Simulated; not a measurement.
# S8Sc8, r2SCAN: a self-consistent calculation at fixed positions

Program: an electronic-structure code (development build), plane waves with its own PAW datasets. The cell is a known structure type with other elements put in, at an estimated volume. It was generated, and needn't be a real material.

## Input

Lengths are in Å, energies in eV and positions fractional. Keys for the starting density, mixing and convergence are left out.

```yaml
crystal:
  lattice:
    - [6.556605, 0.0, 0.0]
    - [0.0, 12.749004, 0.0]
    - [-0.549577, 0.0, 4.405958]
  atoms:
    - { symbol: S, position: [0.2061, 0.04877, 0.8049] }
    - { symbol: S, position: [0.7939, 0.54877, 0.6951] }
    - { symbol: S, position: [0.7939, 0.95123, 0.1951] }
    - { symbol: S, position: [0.2061, 0.45123, 0.3049] }
    - { symbol: Sc, position: [0.6659, 0.14355, 0.8256] }
    - { symbol: Sc, position: [0.3341, 0.64355, 0.6744] }
    - { symbol: Sc, position: [0.3341, 0.85645, 0.1744] }
    - { symbol: Sc, position: [0.6659, 0.35645, 0.3256] }
    - { symbol: Sc, position: [0.0516, 0.1504, 0.476] }
    - { symbol: Sc, position: [0.9484, 0.6504, 0.024] }
    - { symbol: Sc, position: [0.9484, 0.8496, 0.524] }
    - { symbol: Sc, position: [0.0516, 0.3496, 0.976] }
    - { symbol: S, position: [0.4044, 0.14148, 0.0596] }
    - { symbol: S, position: [0.5956, 0.64148, 0.4404] }
    - { symbol: S, position: [0.5956, 0.85852, 0.9404] }
    - { symbol: S, position: [0.4044, 0.35852, 0.5596] }
kpoints:
  mp_grid: { grid: [3, 2, 4], shift: [0.5, 0.5, 0.5] }
magnetization:
  spin_polarized: false
scf:
  occupations: { method: fermi_dirac }
  lower_state_search: "off"
hamiltonian:
  pseudopotentials: { kind: paw }
  xc: r2scan
basis:
  ecutwfc: 500
```

## Result

- Free energy: -24372.5978 eV per cell, -1523.2874 eV per atom (its zero depends on the PAW datasets)
- Energy extrapolated to zero smearing: -24372.4167 eV per cell
- Valence electrons: 136
- k-points at the start of the run: 6
- Spin: not polarised

Electrons near each atom are the smooth valence density's integral over a sphere (radii in Å: S 1.32, Sc 1.40). The spheres may overlap, only waves up to 11 Å⁻¹ are summed, and the values aren't ionic charges.

| Atom | Electrons |
|---|---|
| S 1 | 5.79 |
| S 2 | 5.79 |
| S 3 | 5.79 |
| S 4 | 5.79 |
| Sc 5 | 9.70 |
| Sc 6 | 9.70 |
| Sc 7 | 9.70 |
| Sc 8 | 9.70 |
| Sc 9 | 9.72 |
| Sc 10 | 9.72 |
| Sc 11 | 9.72 |
| Sc 12 | 9.72 |
| S 13 | 5.78 |
| S 14 | 5.78 |
| S 15 | 5.78 |
| S 16 | 5.78 |

Long-wave Fourier components of the smooth valence density, as the integral over the cell of the density times exp(-iG·r), in electrons:

| h k l | d, Å | Re | Im |
|---|---|---|---|
| 1 0 0 | 6.506 | 5.87 | 0.00 |
| 0 2 0 | 6.375 | -8.62 | 0.00 |
| 1 1 0 | 5.795 | 1.62 | 0.00 |
| 1 -1 0 | 5.795 | -1.62 | 0.00 |
| 1 2 0 | 4.553 | 0.68 | 0.00 |
| 1 -2 0 | 4.553 | 0.68 | 0.00 |
| 0 1 1 | 4.164 | 5.02 | 0.00 |
| 0 1 -1 | 4.164 | 5.02 | 0.00 |
| 1 1 -1 | 3.710 | -22.0 | 0.00 |
| 1 -1 -1 | 3.710 | -22.0 | 0.00 |
| 0 2 1 | 3.624 | 23.4 | 0.00 |
| 0 2 -1 | 3.624 | -23.4 | 0.00 |
| 1 3 0 | 3.558 | -6.74 | 0.00 |
| 1 -3 0 | 3.558 | 6.74 | 0.00 |

This state isn't known to be the ground state.
